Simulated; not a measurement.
# Sb4Sr4Re4, a composed functional: a self-consistent calculation at fixed positions

Program: an electronic-structure code (development build), plane waves with its own PAW datasets. The cell is a known structure type with other elements put in, at an estimated volume. It was generated, and needn't be a real material.

## Input

Lengths are in Å, energies in eV and positions fractional. Keys for the starting density, mixing and convergence are left out.

```yaml
crystal:
  lattice:
    - [4.587941, 0.0, 0.0]
    - [-2.29397, 3.973276, 0.0]
    - [0.0, 0.0, 18.811363]
  atoms:
    - { symbol: Sb, position: [0.3333, 0.6667, 0.1617] }
    - { symbol: Sb, position: [0.6666, 0.3333, 0.6617] }
    - { symbol: Sb, position: [0.3333, 0.6667, 0.3383] }
    - { symbol: Sb, position: [0.6667, 0.3334, 0.8383] }
    - { symbol: Sr, position: [0.0, 0.0, 0.0] }
    - { symbol: Sr, position: [0.0, 0.0, 0.5] }
    - { symbol: Re, position: [0.3333, 0.6667, 0.6162] }
    - { symbol: Re, position: [0.6666, 0.3333, 0.1162] }
    - { symbol: Re, position: [0.3333, 0.6667, 0.8838] }
    - { symbol: Re, position: [0.6667, 0.3334, 0.3838] }
    - { symbol: Sr, position: [0.0, 0.0, 0.25] }
    - { symbol: Sr, position: [0.0, 0.0, 0.75] }
kpoints:
  mp_grid: { grid: [5, 5, 1], shift: [0.0, 0.0, 0.0] }
magnetization:
  spin_polarized: false
scf:
  occupations: { method: fermi_dirac }
  lower_state_search: "off"
hamiltonian:
  pseudopotentials: { kind: paw }
  xc: { exchange: r2scan, correlation: pbe }
basis:
  ecutwfc: 500
```

## Result

- Free energy: -83719.7168 eV per cell, -6976.6431 eV per atom (its zero depends on the PAW datasets)
- Energy extrapolated to zero smearing: -83719.5555 eV per cell
- Valence electrons: 160
- k-points at the start of the run: 9
- Spin: not polarised

Electrons near each atom are the smooth valence density's integral over a sphere (radii in Å: Sb 1.40, Sr 1.40, Re 1.40). The spheres may overlap, only waves up to 11 Å⁻¹ are summed, and the values aren't ionic charges.

| Atom | Electrons |
|---|---|
| Sb 1 | 13.24 |
| Sb 2 | 13.24 |
| Sb 3 | 13.24 |
| Sb 4 | 13.24 |
| Sr 5 | 7.98 |
| Sr 6 | 7.98 |
| Re 7 | 13.40 |
| Re 8 | 13.40 |
| Re 9 | 13.40 |
| Re 10 | 13.40 |
| Sr 11 | 8.14 |
| Sr 12 | 8.14 |

Long-wave Fourier components of the smooth valence density, as its integral over the cell times exp(-iG·r), in electrons:

| h k l | d, Å | Re | Im |
|---|---|---|---|
| 0 0 2 | 9.406 | -18.9 | 0.00 |
| 0 0 4 | 4.703 | -46.2 | 0.00 |
| 0 1 0 | 3.973 | -18.5 | 0.01 |
| 1 0 0 | 3.973 | -18.5 | -0.01 |
| 1 -1 0 | 3.973 | -18.6 | -0.01 |
| 0 1 1 | 3.888 | 7.40 | 0.00 |
| 0 1 -1 | 3.888 | -7.40 | 0.00 |
| 1 0 1 | 3.888 | -7.40 | 0.00 |
| 1 0 -1 | 3.888 | 7.40 | 0.00 |
| 1 -1 1 | 3.888 | 7.40 | 0.00 |
| 1 -1 -1 | 3.888 | -7.40 | 0.00 |
| 0 1 2 | 3.660 | 6.78 | -0.01 |
| 0 1 -2 | 3.660 | 6.80 | 0.01 |
| 1 0 2 | 3.660 | 6.78 | 0.01 |

This state isn't known to be the ground state.
